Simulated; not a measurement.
# Ti8Pd12, LDA: a self-consistent calculation at fixed positions

Program: an electronic-structure code (development build), plane waves with its own PAW datasets. The cell is a crystal's, with a point defect. It was generated, and needn't be a real material.

## Input

Lengths are in Å, energies in eV and positions fractional. Keys for the starting density, mixing and convergence are left out.

```yaml
crystal:
  lattice:
    - [0.05499, 4.725103, 0.080909]
    - [7.117196, -2.277636, 0.020887]
    - [-0.078936, -0.160772, -9.356941]
  atoms:
    - { symbol: Ti, position: [0.352148, 0.206437, 0.388683] }
    - { symbol: Ti, position: [0.282513, 0.194866, 0.872546] }
    - { symbol: Ti, position: [0.631999, 0.778389, 0.127852] }
    - { symbol: Ti, position: [0.724729, 0.781496, 0.64767] }
    - { symbol: Ti, position: [0.938073, 0.211691, 0.106707] }
    - { symbol: Ti, position: [0.904679, 0.204667, 0.634904] }
    - { symbol: Pd, position: [0.123957, 0.781031, 0.356647] }
    - { symbol: Ti, position: [0.146933, 0.823309, 0.877981] }
    - { symbol: Ti, position: [0.72838, 0.982627, 0.372062] }
    - { symbol: Pd, position: [0.660172, 0.004994, 0.892604] }
    - { symbol: Pd, position: [0.298306, 0.991567, 0.128502] }
    - { symbol: Pd, position: [0.235744, 0.016915, 0.643633] }
    - { symbol: Pd, position: [0.901348, 0.401115, 0.390158] }
    - { symbol: Pd, position: [0.924836, 0.372481, 0.875534] }
    - { symbol: Pd, position: [0.099353, 0.58702, 0.118119] }
    - { symbol: Pd, position: [0.076009, 0.595106, 0.612345] }
    - { symbol: Pd, position: [0.479455, 0.402637, 0.127046] }
    - { symbol: Pd, position: [0.47984, 0.40493, 0.629325] }
    - { symbol: Pd, position: [0.549605, 0.596025, 0.383746] }
    - { symbol: Pd, position: [0.486645, 0.576109, 0.873352] }
kpoints:
  mp_grid: { grid: [4, 3, 2], shift: [0.0, 0.5, 0.0] }
magnetization:
  spin_polarized: false
scf:
  occupations: { method: fermi_dirac }
  lower_state_search: "off"
hamiltonian:
  pseudopotentials: { kind: paw }
  xc: lda
basis:
  ecutwfc: 420
```

## Result

- Free energy: -101744.7553 eV per cell, -5087.2378 eV per atom (its zero depends on the PAW datasets)
- Energy extrapolated to zero smearing: -101744.4018 eV per cell
- Valence electrons: 312
- k-points at the start of the run: 14
- Spin: not polarised

Electrons near each atom are the smooth valence density's integral over a sphere (radii in Å: Ti 1.40, Pd 1.40). The spheres may overlap, only waves up to 11 Å⁻¹ are summed, and the values aren't ionic charges.

| Atom | Electrons |
|---|---|
| Ti 1 | 10.88 |
| Ti 2 | 11.22 |
| Ti 3 | 10.97 |
| Ti 4 | 10.95 |
| Ti 5 | 11.01 |
| Ti 6 | 11.07 |
| Pd 7 | 17.37 |
| Ti 8 | 11.01 |
| Ti 9 | 10.88 |
| Pd 10 | 17.57 |
| Pd 11 | 17.45 |
| Pd 12 | 17.56 |
| Pd 13 | 17.46 |
| Pd 14 | 17.54 |
| Pd 15 | 17.46 |
| Pd 16 | 17.43 |
| Pd 17 | 17.46 |
| Pd 18 | 17.51 |
| Pd 19 | 17.46 |
| Pd 20 | 17.40 |

Long-wave Fourier components of the smooth valence density, as its integral over the cell times exp(-iG·r), in electrons:

| h k l | d, Å | Re | Im |
|---|---|---|---|
| 0 0 1 | 9.352 | 3.85 | 2.90 |
| 0 1 0 | 7.143 | -23.9 | 0.09 |
| 0 1 -1 | 5.722 | -2.37 | -11.0 |
| 0 1 1 | 5.632 | 22.6 | -0.16 |
| 0 0 2 | 4.676 | 1.76 | 0.16 |
| 1 0 0 | 4.515 | -2.77 | -17.1 |
| 1 -1 0 | 4.453 | -4.38 | -7.99 |
| 1 0 -1 | 4.127 | -9.29 | -8.07 |
| 1 -1 -1 | 4.063 | -1.66 | 10.3 |
| 1 0 1 | 4.007 | -12.8 | -2.90 |
| 1 -1 1 | 3.979 | -15.0 | 25.0 |
| 0 1 -2 | 3.942 | -3.99 | -6.54 |
| 0 1 2 | 3.883 | -9.41 | -5.09 |
| 0 2 0 | 3.571 | 23.1 | 2.58 |

This state isn't known to be the ground state.
